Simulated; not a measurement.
# Mo2K4O8, a composed functional: a self-consistent calculation at fixed positions

Program: an electronic-structure code (development build), plane waves with its own PAW datasets. The cell is disordered. It was generated, and needn't be a real material.

## Input

Lengths are in Å, energies in eV and positions fractional. Keys for the starting density, mixing and convergence are left out.

```yaml
crystal:
  lattice:
    - [8.114515, 0.528991, 0.46662]
    - [1.314024, 5.622024, 0.902687]
    - [-0.962461, -0.199154, 5.99447]
  atoms:
    - { symbol: Mo, position: [0.250403, 0.59385, 0.056369] }
    - { symbol: Mo, position: [0.530706, 0.882275, 0.618328] }
    - { symbol: K, position: [0.117769, 0.732478, 0.5254] }
    - { symbol: K, position: [0.738551, 0.410635, 0.398455] }
    - { symbol: K, position: [0.767046, 0.92684, 0.072153] }
    - { symbol: K, position: [0.066405, 0.208708, 0.87142] }
    - { symbol: O, position: [0.227307, 0.300701, 0.347046] }
    - { symbol: O, position: [0.460175, 0.311203, 0.541251] }
    - { symbol: O, position: [0.752826, 0.498228, 0.944059] }
    - { symbol: O, position: [0.451905, 0.442633, 0.805084] }
    - { symbol: O, position: [0.010368, 0.485125, 0.209371] }
    - { symbol: O, position: [0.810054, 0.977735, 0.640676] }
    - { symbol: O, position: [0.448936, 0.77701, 0.230498] }
    - { symbol: O, position: [0.407673, 0.95673, 0.956054] }
kpoints:
  mp_grid: { grid: [3, 3, 3], shift: [0.5, 0.5, 0.5] }
magnetization:
  spin_polarized: false
scf:
  occupations: { method: fermi_dirac }
  lower_state_search: "off"
hamiltonian:
  pseudopotentials: { kind: paw }
  xc: { exchange: { pbe: 0.87, rpw86: 0.13 }, correlation: pbesol }
basis:
  ecutwfc: 420
```

## Result

- Free energy: -20646.9957 eV per cell, -1474.7854 eV per atom (its zero depends on the PAW datasets)
- Energy extrapolated to zero smearing: -20646.7354 eV per cell
- Valence electrons: 112
- k-points at the start of the run: 14
- Spin: not polarised

Electrons near each atom are the smooth valence density's integral over a sphere (radii in Å: Mo 1.40, K 1.40, O 0.95). The spheres may overlap, only waves up to 11 Å⁻¹ are summed, and the values aren't ionic charges.

| Atom | Electrons |
|---|---|
| Mo 1 | 12.03 |
| Mo 2 | 11.86 |
| K 3 | 7.88 |
| K 4 | 7.88 |
| K 5 | 7.86 |
| K 6 | 7.86 |
| O 7 | 5.31 |
| O 8 | 5.30 |
| O 9 | 5.32 |
| O 10 | 5.29 |
| O 11 | 5.38 |
| O 12 | 5.40 |
| O 13 | 5.36 |
| O 14 | 5.35 |

Long-wave Fourier components of the smooth valence density, as its integral over the cell times exp(-iG·r), in electrons:

| h k l | d, Å | Re | Im |
|---|---|---|---|
| 1 0 0 | 7.710 | -11.5 | -5.59 |
| 0 0 1 | 5.997 | 3.57 | 1.75 |
| 0 1 0 | 5.541 | -8.05 | 8.23 |
| 1 1 0 | 5.344 | -5.85 | 3.12 |
| 1 0 -1 | 5.078 | 11.2 | 2.53 |
| 1 0 1 | 4.451 | 0.88 | -13.4 |
| 0 1 1 | 4.342 | -2.65 | 17.1 |
| 1 1 1 | 4.038 | -0.34 | -2.11 |
| 1 -1 0 | 3.961 | -8.53 | 16.8 |
| 1 1 -1 | 3.943 | 0.61 | -9.13 |
| 2 0 0 | 3.855 | -2.43 | 0.99 |
| 0 1 -1 | 3.843 | -7.57 | -9.97 |
| 2 1 0 | 3.750 | 9.84 | 5.04 |
| 1 -1 -1 | 3.572 | -1.10 | 1.79 |

This state isn't known to be the ground state.
